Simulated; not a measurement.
# Se6Na6O2V2, r2SCAN: a self-consistent calculation at fixed positions

Program: an electronic-structure code (development build), plane waves with its own PAW datasets. The cell is a known structure type with other elements put in, then strained and with its atoms displaced. It was generated, and needn't be a real material.

## Input

Lengths are in Å, energies in eV and positions fractional. Keys for the starting density, mixing and convergence are left out.

```yaml
crystal:
  lattice:
    - [4.923764, 5.972149, -0.274796]
    - [4.973471, -6.012443, 0.327208]
    - [-0.031959, 0.297575, -6.476674]
  atoms:
    - { symbol: Se, position: [0.117336, 0.865668, 0.975115] }
    - { symbol: Se, position: [0.870277, 0.128073, 0.494832] }
    - { symbol: Na, position: [0.405239, 0.163678, 0.97536] }
    - { symbol: Na, position: [0.59107, 0.825637, 0.490458] }
    - { symbol: Na, position: [0.830562, 0.591684, 0.974707] }
    - { symbol: Na, position: [0.141503, 0.411312, 0.503611] }
    - { symbol: O, position: [0.30568, 0.690852, 0.612616] }
    - { symbol: O, position: [0.685639, 0.303982, 0.104046] }
    - { symbol: Na, position: [0.134287, 0.880955, 0.468103] }
    - { symbol: Na, position: [0.885894, 0.111292, 0.963054] }
    - { symbol: V, position: [0.308103, 0.710177, 0.876708] }
    - { symbol: V, position: [0.698308, 0.300357, 0.384068] }
    - { symbol: Se, position: [0.564337, 0.821814, 0.001198] }
    - { symbol: Se, position: [0.426319, 0.185134, 0.492058] }
    - { symbol: Se, position: [0.192726, 0.422675, 0.002306] }
    - { symbol: Se, position: [0.8068, 0.565031, 0.503997] }
kpoints:
  mp_grid: { grid: [3, 3, 3], shift: [0.5, 0.5, 0.0] }
magnetization:
  spin_polarized: false
scf:
  occupations: { method: cold, width: 0.2207 }
  lower_state_search: "off"
hamiltonian:
  pseudopotentials: { kind: paw }
  xc: r2scan
basis:
  ecutwfc: 500
```

## Result

- Free energy: -48788.3539 eV per cell, -3049.2721 eV per atom (its zero depends on the PAW datasets)
- Energy extrapolated to zero smearing: -48788.3539 eV per cell
- Valence electrons: 188
- k-points at the start of the run: 14
- Spin: not polarised

Electrons near each atom are the smooth valence density's integral over a sphere (radii in Å: Se 1.40, Na 1.40, O 0.95, V 1.40). The spheres may overlap, only waves up to 11 Å⁻¹ are summed, and the values aren't ionic charges.

| Atom | Electrons |
|---|---|
| Se 1 | 15.32 |
| Se 2 | 15.19 |
| Na 3 | 8.25 |
| Na 4 | 8.25 |
| Na 5 | 8.22 |
| Na 6 | 8.27 |
| O 7 | 5.69 |
| O 8 | 5.60 |
| Na 9 | 8.20 |
| Na 10 | 8.23 |
| V 11 | 13.31 |
| V 12 | 12.95 |
| Se 13 | 15.20 |
| Se 14 | 15.16 |
| Se 15 | 15.04 |
| Se 16 | 15.21 |

Long-wave Fourier components of the smooth valence density, as its integral over the cell times exp(-iG·r), in electrons:

| h k l | d, Å | Re | Im |
|---|---|---|---|
| 0 1 0 | 7.649 | 1.58 | -0.19 |
| 1 0 0 | 7.593 | -0.45 | -0.01 |
| 0 0 1 | 6.453 | -0.49 | 4.24 |
| 1 -1 0 | 5.972 | -23.0 | -0.54 |
| 0 1 -1 | 5.109 | 22.2 | 24.9 |
| 1 0 1 | 5.053 | 18.3 | -23.3 |
| 1 1 0 | 4.948 | 6.38 | -2.28 |
| 1 0 -1 | 4.792 | -19.1 | -27.1 |
| 0 1 1 | 4.773 | -17.9 | 24.8 |
| 1 -1 1 | 4.609 | -8.34 | 14.6 |
| 1 -1 -1 | 4.188 | 13.1 | 14.3 |
| 1 1 -1 | 3.945 | -1.77 | 2.42 |
| 1 1 1 | 3.909 | 0.41 | 4.24 |
| 0 2 0 | 3.824 | -26.0 | 2.17 |

This state isn't known to be the ground state.
